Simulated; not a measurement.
# Cr6Pt2, LDA with spin-orbit coupling: a self-consistent calculation at fixed positions

Program: an electronic-structure code (development build), plane waves with its own PAW datasets. The cell matches entry 1524445 of the Crystallography Open Database, at 1.037 times its volume per atom.

## Input

Lengths are in Å, energies in eV and positions fractional. Keys for the starting density, mixing and convergence are left out.

```yaml
crystal:
  lattice:
    - [4.762995, 0.0, 0.0]
    - [0.0, 4.762995, 0.0]
    - [0.0, 0.0, 4.762995]
  atoms:
    - { symbol: Cr, position: [0.25, 0.0, 0.5] }
    - { symbol: Cr, position: [0.5, 0.75, 0.0] }
    - { symbol: Cr, position: [0.75, 0.0, 0.5] }
    - { symbol: Cr, position: [0.5, 0.25, 0.0] }
    - { symbol: Cr, position: [0.0, 0.5, 0.75] }
    - { symbol: Cr, position: [0.0, 0.5, 0.25] }
    - { symbol: Pt, position: [0.0, 0.0, 0.0] }
    - { symbol: Pt, position: [0.5, 0.5, 0.5] }
kpoints:
  mp_grid: { grid: [4, 4, 4], shift: [0.5, 0.5, 0.5] }
magnetization:
  noncollinear: true
  spin_orbit: true
scf:
  occupations: { method: fermi_dirac }
hamiltonian:
  pseudopotentials: { kind: paw_fr }
  xc: lda
basis:
  ecutwfc: 420
```

## Result

- Free energy: -44495.0473 eV per cell, -5561.8809 eV per atom (its zero depends on the PAW datasets)
- Energy extrapolated to zero smearing: -44494.8770 eV per cell
- Valence electrons: 120
- k-points at the start of the run: 4
- Spin: spinor wavefunctions, with every site's spin moment under 0.01 μB

Electrons near each atom are the smooth valence density's integral over a sphere (radii in Å: Cr 1.40, Pt 1.40). The spheres may overlap, only waves up to 11 Å⁻¹ are summed, and the values aren't ionic charges.

| Atom | Electrons |
|---|---|
| Cr 1 | 13.64 |
| Cr 2 | 13.64 |
| Cr 3 | 13.64 |
| Cr 4 | 13.64 |
| Cr 5 | 13.64 |
| Cr 6 | 13.64 |
| Pt 7 | 17.25 |
| Pt 8 | 17.25 |

Long-wave Fourier components of the smooth valence density, as its integral over the cell times exp(-iG·r), in electrons:

| h k l | d, Å | Re | Im |
|---|---|---|---|
| 0 1 1 | 3.368 | 3.65 | 0.00 |
| 0 1 -1 | 3.368 | 3.65 | 0.00 |
| 1 0 1 | 3.368 | 3.65 | 0.00 |
| 1 0 -1 | 3.368 | 3.65 | 0.00 |
| 1 1 0 | 3.368 | 3.65 | 0.00 |
| 1 -1 0 | 3.368 | 3.65 | 0.00 |
| 0 0 2 | 2.381 | 32.3 | 0.00 |
| 0 2 0 | 2.381 | 32.3 | 0.00 |
| 2 0 0 | 2.381 | 32.3 | 0.00 |
| 0 1 2 | 2.130 | 27.9 | 0.00 |
| 0 1 -2 | 2.130 | 27.9 | 0.00 |
| 0 2 1 | 2.130 | -27.9 | 0.00 |
| 0 2 -1 | 2.130 | -27.9 | 0.00 |
| 1 0 2 | 2.130 | -27.9 | 0.00 |

This state isn't known to be the ground state.
